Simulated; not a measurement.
# SBi, PBE: a self-consistent calculation at fixed positions

Program: an electronic-structure code (development build), plane waves with its own PAW datasets. The cell is a known structure type with other elements put in, at an estimated volume. It was generated, and needn't be a real material.

## Input

Lengths are in Å, energies in eV and positions fractional. Keys for the starting density, mixing and convergence are left out.

```yaml
crystal:
  lattice:
    - [0.0, 2.852251, 2.852251]
    - [2.852251, 0.0, 2.852251]
    - [2.852251, 2.852251, 0.0]
  atoms:
    - { symbol: S, position: [0.5, 0.5, 0.5] }
    - { symbol: Bi, position: [0.0, 0.0, 0.0] }
kpoints:
  mp_grid: { grid: [6, 6, 6], shift: [0.0, 0.0, 0.0] }
magnetization:
  spin_polarized: false
scf:
  occupations: { method: fermi_dirac, width: 0.0244 }
  lower_state_search: "off"
hamiltonian:
  pseudopotentials: { kind: paw }
  xc: pbe
basis:
  ecutwfc: 420
```

## Result

- Free energy: -13298.5216 eV per cell, -6649.2608 eV per atom (its zero depends on the PAW datasets)
- Energy extrapolated to zero smearing: -13298.5193 eV per cell
- Valence electrons: 21
- k-points at the start of the run: 16
- Spin: not polarised

Electrons near each atom are the smooth valence density's integral over a sphere (radii in Å: S 1.32, Bi 1.40). The spheres may overlap, only waves up to 11 Å⁻¹ are summed, and the values aren't ionic charges.

| Atom | Electrons |
|---|---|
| S 1 | 5.29 |
| Bi 2 | 12.75 |

Long-wave Fourier components of the smooth valence density, as its integral over the cell times exp(-iG·r), in electrons:

| h k l | d, Å | Re | Im |
|---|---|---|---|
| 0 0 1 | 3.293 | 5.60 | 0.00 |
| 0 1 0 | 3.293 | 5.60 | 0.00 |
| 1 0 0 | 3.293 | 5.60 | 0.00 |
| 1 1 1 | 3.293 | 5.60 | 0.00 |
| 0 1 1 | 2.852 | 9.83 | 0.00 |
| 1 0 1 | 2.852 | 9.83 | 0.00 |
| 1 1 0 | 2.852 | 9.83 | 0.00 |
| 0 1 -1 | 2.017 | 5.29 | 0.00 |
| 1 0 -1 | 2.017 | 5.29 | 0.00 |
| 1 1 2 | 2.017 | 5.29 | 0.00 |
| 1 2 1 | 2.017 | 5.29 | 0.00 |
| 1 -1 0 | 2.017 | 5.29 | 0.00 |
| 2 1 1 | 2.017 | 5.29 | 0.00 |
| 0 1 2 | 1.720 | 2.92 | 0.00 |

This state isn't known to be the ground state.
